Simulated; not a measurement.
# Sc2Pt6, a composed functional: a self-consistent calculation at fixed positions

Program: an electronic-structure code (development build), plane waves with its own PAW datasets. The cell is strained, with displaced atoms. It was generated, and needn't be a real material.

## Input

Lengths are in Å, energies in eV and positions fractional. Keys for the starting density, mixing and convergence are left out.

```yaml
crystal:
  lattice:
    - [4.155479, -0.124956, -4.091011]
    - [-0.035327, 3.971059, 0.089629]
    - [4.222297, 0.054302, 4.15783]
  atoms:
    - { symbol: Sc, position: [0.011089, 0.037782, 0.003882] }
    - { symbol: Sc, position: [0.483157, 0.084063, 0.535999] }
    - { symbol: Pt, position: [0.248386, 0.50035, 0.719015] }
    - { symbol: Pt, position: [0.771241, 0.497954, 0.249087] }
    - { symbol: Pt, position: [0.995253, 0.998869, 0.485407] }
    - { symbol: Pt, position: [0.489686, 0.031379, 0.9597] }
    - { symbol: Pt, position: [0.249552, 0.504875, 0.233051] }
    - { symbol: Pt, position: [0.732866, 0.490383, 0.775964] }
kpoints:
  mp_grid: { grid: [2, 3, 2], shift: [0, 0, 0] }
magnetization:
  spin_polarized: false
scf:
  occupations: { method: fermi_dirac }
hamiltonian:
  pseudopotentials: { kind: paw }
  xc:
    exchange: pbe
    correlation: pbe
    exx: { coeff: 0.403, omega: 0.323 }
basis:
  ecutwfc: 420
```

## Result

The hybrid ran on the mesh above. Its free energy and density were then corrected to a 3×5×3 mesh, by adding the change that a PBE run showed between the two meshes.

- Free energy: -79439.1712 eV per cell, -9929.8964 eV per atom (its zero depends on the PAW datasets)
- Valence electrons: 130
- k-points at the start of the run: 8
- Spin: not polarised

Electrons near each atom are the smooth valence density's integral over a sphere (radii in Å: Sc 1.40, Pt 1.40). The spheres may overlap, only waves up to 11 Å⁻¹ are summed, and the values aren't ionic charges.

| Atom | Electrons |
|---|---|
| Sc 1 | 9.53 |
| Sc 2 | 9.76 |
| Pt 3 | 17.12 |
| Pt 4 | 17.00 |
| Pt 5 | 17.00 |
| Pt 6 | 17.15 |
| Pt 7 | 17.00 |
| Pt 8 | 17.12 |

Long-wave Fourier components of the smooth valence density, as its integral over the cell times exp(-iG·r), in electrons:

| h k l | d, Å | Re | Im |
|---|---|---|---|
| 0 0 1 | 5.924 | 1.05 | 3.93 |
| 1 0 0 | 5.826 | 0.66 | -2.38 |
| 1 0 1 | 4.188 | -11.4 | -7.43 |
| 1 0 -1 | 4.121 | -12.1 | 12.3 |
| 0 1 0 | 3.968 | -13.0 | -8.83 |
| 1 -1 0 | 3.349 | -0.09 | -5.62 |
| 0 1 1 | 3.326 | 1.60 | 2.68 |
| 0 1 -1 | 3.268 | -2.86 | -3.98 |
| 1 1 0 | 3.215 | 1.11 | 2.88 |
| 0 0 2 | 2.962 | -9.79 | 1.04 |
| 1 -1 -1 | 2.924 | -11.4 | 1.55 |
| 2 0 0 | 2.913 | -8.85 | 2.73 |
| 1 -1 1 | 2.906 | -8.03 | -3.58 |
| 1 1 1 | 2.855 | -10.0 | -8.26 |

This state isn't known to be the ground state.
